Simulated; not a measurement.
# Ba2Pd2, PBEsol: a self-consistent calculation at fixed positions

Program: an electronic-structure code (development build), plane waves with its own PAW datasets. The cell is a known structure type with other elements put in, at an estimated volume. It was generated, and needn't be a real material.

## Input

Lengths are in Å, energies in eV and positions fractional. Keys for the starting density, mixing and convergence are left out.

```yaml
crystal:
  lattice:
    - [3.93210911, 0.0, 0.0]
    - [1.96605455, -5.55189342, 0.0]
    - [0.0, 0.0, -4.78673249]
  atoms:
    - { symbol: Ba, position: [0.14, 0.72, 0.75] }
    - { symbol: Ba, position: [0.86, 0.28, 0.25] }
    - { symbol: Pd, position: [0.415, 0.17, 0.75] }
    - { symbol: Pd, position: [0.585, 0.83, 0.25] }
kpoints:
  mp_grid: { grid: [5, 3, 4], shift: [0.0, 0.5, 0.5] }
magnetization:
  spin_polarized: false
scf:
  occupations: { method: cold, width: 0.101 }
  lower_state_search: "off"
hamiltonian:
  pseudopotentials: { kind: paw }
  xc: pbesol
basis:
  ecutwfc: 420
```

## Result

- Free energy: -25540.2889 eV per cell, -6385.0722 eV per atom (its zero depends on the PAW datasets)
- Energy extrapolated to zero smearing: -25540.2892 eV per cell
- Valence electrons: 56
- k-points at the start of the run: 16
- Spin: not polarised

Electrons near each atom are the smooth valence density's integral over a sphere (radii in Å: Ba 1.40, Pd 1.40). The spheres may overlap, only waves up to 11 Å⁻¹ are summed, and the values aren't ionic charges.

| Atom | Electrons |
|---|---|
| Ba 1 | 7.46 |
| Ba 2 | 7.46 |
| Pd 3 | 17.29 |
| Pd 4 | 17.29 |

Long-wave Fourier components of the smooth valence density, as its integral over the cell times exp(-iG·r), in electrons:

| h k l | d, Å | Re | Im |
|---|---|---|---|
| 0 1 0 | 5.552 | 12.6 | 0.00 |
| 1 0 0 | 3.707 | -17.1 | 0.00 |
| 1 1 0 | 3.707 | -17.1 | 0.00 |
| 0 1 1 | 3.625 | 14.3 | 0.00 |
| 0 1 -1 | 3.625 | -14.3 | 0.00 |
| 1 0 1 | 2.931 | 16.8 | 0.00 |
| 1 0 -1 | 2.931 | -16.8 | 0.00 |
| 1 1 1 | 2.931 | -16.8 | 0.00 |
| 1 1 -1 | 2.931 | 16.8 | 0.00 |
| 0 2 0 | 2.776 | -17.3 | 0.00 |
| 1 2 0 | 2.695 | -4.09 | 0.00 |
| 1 -1 0 | 2.695 | -4.09 | 0.00 |
| 0 2 1 | 2.401 | 17.3 | 0.00 |
| 0 2 -1 | 2.401 | -17.3 | 0.00 |

This state isn't known to be the ground state.
